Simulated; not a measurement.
# SmI4, PBE: a self-consistent calculation at fixed positions

Program: an electronic-structure code (development build), plane waves with its own PAW datasets. The cell is a known structure type with other elements put in, at an estimated volume. It was generated, and needn't be a real material.

## Input

Lengths are in Å, energies in eV and positions fractional. Keys for the starting density, mixing and convergence are left out.

```yaml
crystal:
  lattice:
    - [6.144423, 0.0, 0.0]
    - [0.0, 6.144423, 0.0]
    - [0.0, 0.0, 6.144423]
  atoms:
    - { symbol: Sm, position: [0.0, 0.0, 0.0] }
    - { symbol: I, position: [0.25, 0.25, 0.25] }
    - { symbol: I, position: [0.75, 0.75, 0.25] }
    - { symbol: I, position: [0.25, 0.75, 0.75] }
    - { symbol: I, position: [0.75, 0.25, 0.75] }
kpoints:
  mp_grid: { grid: [3, 3, 3], shift: [0.0, 0.0, 0.0] }
magnetization:
  spin_polarized: false
scf:
  occupations: { method: fermi_dirac }
  lower_state_search: "off"
hamiltonian:
  pseudopotentials: { kind: paw }
  xc: pbe
basis:
  ecutwfc: 420
```

## Result

- Free energy: -38294.8062 eV per cell, -7658.9612 eV per atom (its zero depends on the PAW datasets)
- Energy extrapolated to zero smearing: -38294.4232 eV per cell
- Valence electrons: 84
- k-points at the start of the run: 4
- Spin: not polarised

Electrons near each atom are the smooth valence density's integral over a sphere (radii in Å: Sm 1.40, I 1.40). The spheres may overlap, only waves up to 11 Å⁻¹ are summed, and the values aren't ionic charges.

| Atom | Electrons |
|---|---|
| Sm 1 | 14.01 |
| I 2 | 15.15 |
| I 3 | 15.15 |
| I 4 | 15.15 |
| I 5 | 15.15 |

Long-wave Fourier components of the smooth valence density, as its integral over the cell times exp(-iG·r), in electrons:

| h k l | d, Å | Re | Im |
|---|---|---|---|
| 0 0 1 | 6.144 | 13.3 | 0.00 |
| 0 1 0 | 6.144 | 13.3 | 0.00 |
| 1 0 0 | 6.144 | 13.3 | 0.00 |
| 0 1 1 | 4.345 | 11.4 | 0.00 |
| 0 1 -1 | 4.345 | 11.4 | 0.00 |
| 1 0 1 | 4.345 | 11.4 | 0.00 |
| 1 0 -1 | 4.345 | 11.4 | 0.00 |
| 1 1 0 | 4.345 | 11.4 | 0.00 |
| 1 -1 0 | 4.345 | 11.4 | 0.00 |
| 1 1 1 | 3.547 | 9.95 | 46.1 |
| 1 1 -1 | 3.547 | 9.95 | -46.1 |
| 1 -1 1 | 3.547 | 9.95 | -46.1 |
| 1 -1 -1 | 3.547 | 9.95 | 46.1 |
| 0 0 2 | 3.072 | -32.4 | 0.00 |

This state isn't known to be the ground state.
